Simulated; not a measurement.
# Ti2O10Fe4, PBE: a self-consistent calculation at fixed positions

Program: an electronic-structure code (development build), plane waves with its own PAW datasets. The cell is strained, with displaced atoms. It was generated, and needn't be a real material.

## Input

Lengths are in Å, energies in eV and positions fractional. Keys for the starting density, mixing and convergence are left out.

```yaml
crystal:
  lattice:
    - [0.022976, 5.151392, 0.035498]
    - [5.106547, -2.552659, -0.037581]
    - [2.565003, -0.034815, -6.652931]
  atoms:
    - { symbol: Ti, position: [0.990051, 0.988371, 0.004565] }
    - { symbol: Ti, position: [0.017364, 0.002643, 0.494377] }
    - { symbol: O, position: [0.229958, 0.063403, 0.225198] }
    - { symbol: O, position: [0.858723, 0.035505, 0.719271] }
    - { symbol: Fe, position: [0.393107, 0.754452, 0.724674] }
    - { symbol: Fe, position: [0.624555, 0.281101, 0.785513] }
    - { symbol: Fe, position: [0.643009, 0.27065, 0.294358] }
    - { symbol: Fe, position: [0.329801, 0.735447, 0.203982] }
    - { symbol: O, position: [0.540124, 0.796686, 0.457243] }
    - { symbol: O, position: [0.775453, 0.198623, 0.060484] }
    - { symbol: O, position: [0.433763, 0.170823, 0.535775] }
    - { symbol: O, position: [0.248621, 0.827239, 0.938745] }
    - { symbol: O, position: [0.325926, 0.359625, 0.843699] }
    - { symbol: O, position: [0.982266, 0.620123, 0.652767] }
    - { symbol: O, position: [0.652714, 0.589931, 0.183911] }
    - { symbol: O, position: [0.037234, 0.419032, 0.334133] }
kpoints:
  mp_grid: { grid: [4, 4, 3], shift: [0.0, 0.5, 0.0] }
magnetization:
  spin_polarized: false
scf:
  occupations: { method: fermi_dirac }
  lower_state_search: "off"
hamiltonian:
  pseudopotentials: { kind: paw }
  xc: pbe
basis:
  ecutwfc: 420
```

## Result

- Free energy: -28595.3311 eV per cell, -1787.2082 eV per atom (its zero depends on the PAW datasets)
- Energy extrapolated to zero smearing: -28595.0807 eV per cell
- Valence electrons: 148
- k-points at the start of the run: 24
- Spin: not polarised

Electrons near each atom are the smooth valence density's integral over a sphere (radii in Å: Ti 1.40, O 0.95, Fe 1.40). The spheres may overlap, only waves up to 11 Å⁻¹ are summed, and the values aren't ionic charges.

| Atom | Electrons |
|---|---|
| Ti 1 | 11.28 |
| Ti 2 | 11.34 |
| O 3 | 5.65 |
| O 4 | 5.65 |
| Fe 5 | 15.95 |
| Fe 6 | 15.84 |
| Fe 7 | 16.96 |
| Fe 8 | 16.36 |
| O 9 | 5.55 |
| O 10 | 5.57 |
| O 11 | 5.68 |
| O 12 | 5.67 |
| O 13 | 5.63 |
| O 14 | 5.60 |
| O 15 | 5.66 |
| O 16 | 5.69 |

Long-wave Fourier components of the smooth valence density, as its integral over the cell times exp(-iG·r), in electrons:

| h k l | d, Å | Re | Im |
|---|---|---|---|
| 0 0 1 | 6.643 | -0.30 | -0.98 |
| 0 1 1 | 4.784 | -1.69 | 3.45 |
| 0 1 0 | 4.768 | 15.2 | -2.52 |
| 1 0 0 | 4.558 | -16.7 | -3.65 |
| 1 -1 0 | 4.507 | -20.5 | -5.23 |
| 1 -1 -1 | 4.096 | 2.32 | -3.13 |
| 1 0 1 | 4.077 | 1.45 | -5.28 |
| 1 0 -1 | 3.503 | 1.98 | -0.07 |
| 1 -1 1 | 3.446 | -2.41 | 3.04 |
| 0 1 2 | 3.357 | 44.7 | -2.24 |
| 0 1 -1 | 3.341 | 1.50 | -2.26 |
| 0 0 2 | 3.321 | -29.3 | -1.06 |
| 1 -1 -2 | 2.945 | 23.3 | 1.35 |
| 1 0 2 | 2.918 | 25.4 | -4.20 |

This state isn't known to be the ground state.
